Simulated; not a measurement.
# Sb2Te4Sn, PBE: a self-consistent calculation at fixed positions

Program: an electronic-structure code (development build), plane waves with its own PAW datasets. The cell is strained, with displaced atoms. It was generated, and needn't be a real material.

## Input

Lengths are in Å, energies in eV and positions fractional. Keys for the starting density, mixing and convergence are left out.

```yaml
crystal:
  lattice:
    - [4.292026, -0.079552, -0.042677]
    - [-2.214907, 3.828811, 0.051623]
    - [-2.306615, 1.415565, 14.086321]
  atoms:
    - { symbol: Sb, position: [0.477035, 0.658811, 0.311449] }
    - { symbol: Sb, position: [0.63083, 0.402509, 0.693106] }
    - { symbol: Te, position: [0.180052, 0.89292, 0.45034] }
    - { symbol: Te, position: [0.866961, 0.158174, 0.551533] }
    - { symbol: Sn, position: [0.928106, 0.004584, 0.014893] }
    - { symbol: Te, position: [0.284541, 0.681418, 0.865552] }
    - { symbol: Te, position: [0.732072, 0.311071, 0.150626] }
kpoints:
  mp_grid: { grid: [5, 5, 2], shift: [0.5, 0.0, 0.0] }
magnetization:
  spin_polarized: false
scf:
  occupations: { method: fermi_dirac }
  lower_state_search: "off"
hamiltonian:
  pseudopotentials: { kind: paw }
  xc: pbe
basis:
  ecutwfc: 420
```

## Result

- Free energy: -46912.1674 eV per cell, -6701.7382 eV per atom (its zero depends on the PAW datasets)
- Energy extrapolated to zero smearing: -46912.1299 eV per cell
- Valence electrons: 108
- k-points at the start of the run: 26
- Spin: not polarised

Electrons near each atom are the smooth valence density's integral over a sphere (radii in Å: Sb 1.40, Te 1.40, Sn 1.40). The spheres may overlap, only waves up to 11 Å⁻¹ are summed, and the values aren't ionic charges.

| Atom | Electrons |
|---|---|
| Sb 1 | 12.87 |
| Sb 2 | 12.84 |
| Te 3 | 14.12 |
| Te 4 | 14.12 |
| Sn 5 | 12.04 |
| Te 6 | 13.99 |
| Te 7 | 14.02 |

Long-wave Fourier components of the smooth valence density, as its integral over the cell times exp(-iG·r), in electrons:

| h k l | d, Å | Re | Im |
|---|---|---|---|
| 0 0 1 | 14.052 | -7.13 | -1.91 |
| 0 0 2 | 7.026 | 9.21 | -1.33 |
| 0 0 3 | 4.684 | -5.45 | -0.17 |
| 1 -1 -1 | 3.785 | -2.88 | 8.15 |
| 0 1 0 | 3.766 | 1.35 | -0.11 |
| 0 1 1 | 3.737 | -2.12 | -3.00 |
| 1 -1 0 | 3.716 | -9.66 | 4.87 |
| 1 0 0 | 3.659 | -0.19 | 8.42 |
| 1 0 -1 | 3.626 | -2.15 | 0.81 |
| 1 -1 -2 | 3.597 | 14.9 | 4.64 |
| 0 1 -1 | 3.546 | -7.34 | 5.66 |
| 0 0 4 | 3.513 | -2.58 | 0.29 |
| 0 1 2 | 3.474 | -5.66 | -1.08 |
| 1 0 1 | 3.461 | 4.08 | 4.98 |

This state isn't known to be the ground state.
